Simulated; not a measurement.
# PSb2Ni2, a composed functional: a self-consistent calculation at fixed positions

Program: an electronic-structure code (development build), plane waves with its own PAW datasets. The cell is a crystal's, with a point defect. It was generated, and needn't be a real material.

## Input

Lengths are in Å, energies in eV and positions fractional. Keys for the starting density, mixing and convergence are left out.

```yaml
crystal:
  lattice:
    - [0.020512, 4.104381, -0.00078]
    - [4.10113, 0.020512, 0.005825]
    - [2.053821, 2.063385, -4.907622]
  atoms:
    - { symbol: P, position: [0.313453, 0.431369, 0.201064] }
    - { symbol: Sb, position: [0.602374, 0.63913, 0.767251] }
    - { symbol: Sb, position: [0.072021, 0.021007, 0.000124] }
    - { symbol: Ni, position: [0.788393, 0.217095, 0.500121] }
    - { symbol: Ni, position: [0.292, 0.767872, 0.479248] }
kpoints:
  mp_grid: { grid: [3, 3, 2], shift: [0, 0, 0] }
magnetization:
  spin_polarized: false
scf:
  occupations: { method: gaussian, width: 0.0417 }
hamiltonian:
  pseudopotentials: { kind: paw }
  xc:
    exchange: pbe
    correlation: pbe
    exx: { coeff: 0.293, omega: 0.152 }
basis:
  ecutwfc: 420
```

## Result

The hybrid ran on the mesh above. Its free energy and density were then corrected to a 5×5×4 mesh, by adding the change that a PBE run showed between the two meshes.

- Free energy: -25407.2851 eV per cell, -5081.4570 eV per atom (its zero depends on the PAW datasets)
- Valence electrons: 71
- k-points at the start of the run: 10
- Spin: not polarised

Electrons near each atom are the smooth valence density's integral over a sphere (radii in Å: P 1.39, Sb 1.40, Ni 1.38). The spheres may overlap, only waves up to 11 Å⁻¹ are summed, and the values aren't ionic charges.

| Atom | Electrons |
|---|---|
| P 1 | 5.15 |
| Sb 2 | 13.75 |
| Sb 3 | 13.02 |
| Ni 4 | 18.02 |
| Ni 5 | 17.80 |

Long-wave Fourier components of the smooth valence density, as its integral over the cell times exp(-iG·r), in electrons:

| h k l | d, Å | Re | Im |
|---|---|---|---|
| 0 0 1 | 4.910 | -18.0 | 6.54 |
| 0 1 0 | 3.788 | 6.02 | 5.79 |
| 1 0 1 | 3.787 | -1.97 | -11.6 |
| 1 0 0 | 3.786 | -0.37 | -0.59 |
| 0 1 1 | 3.780 | -2.98 | -5.53 |
| 1 1 1 | 2.916 | -9.30 | -0.87 |
| 1 -1 0 | 2.887 | -7.82 | 8.36 |
| 0 1 -1 | 2.562 | 7.39 | 3.44 |
| 1 0 2 | 2.560 | 14.6 | -8.45 |
| 1 0 -1 | 2.559 | 13.4 | 1.88 |
| 0 1 2 | 2.555 | 12.4 | -6.67 |
| 1 1 0 | 2.509 | 30.7 | -15.6 |
| 1 1 2 | 2.505 | 32.9 | 0.55 |
| 1 -1 1 | 2.491 | 30.6 | -1.12 |

This state isn't known to be the ground state.
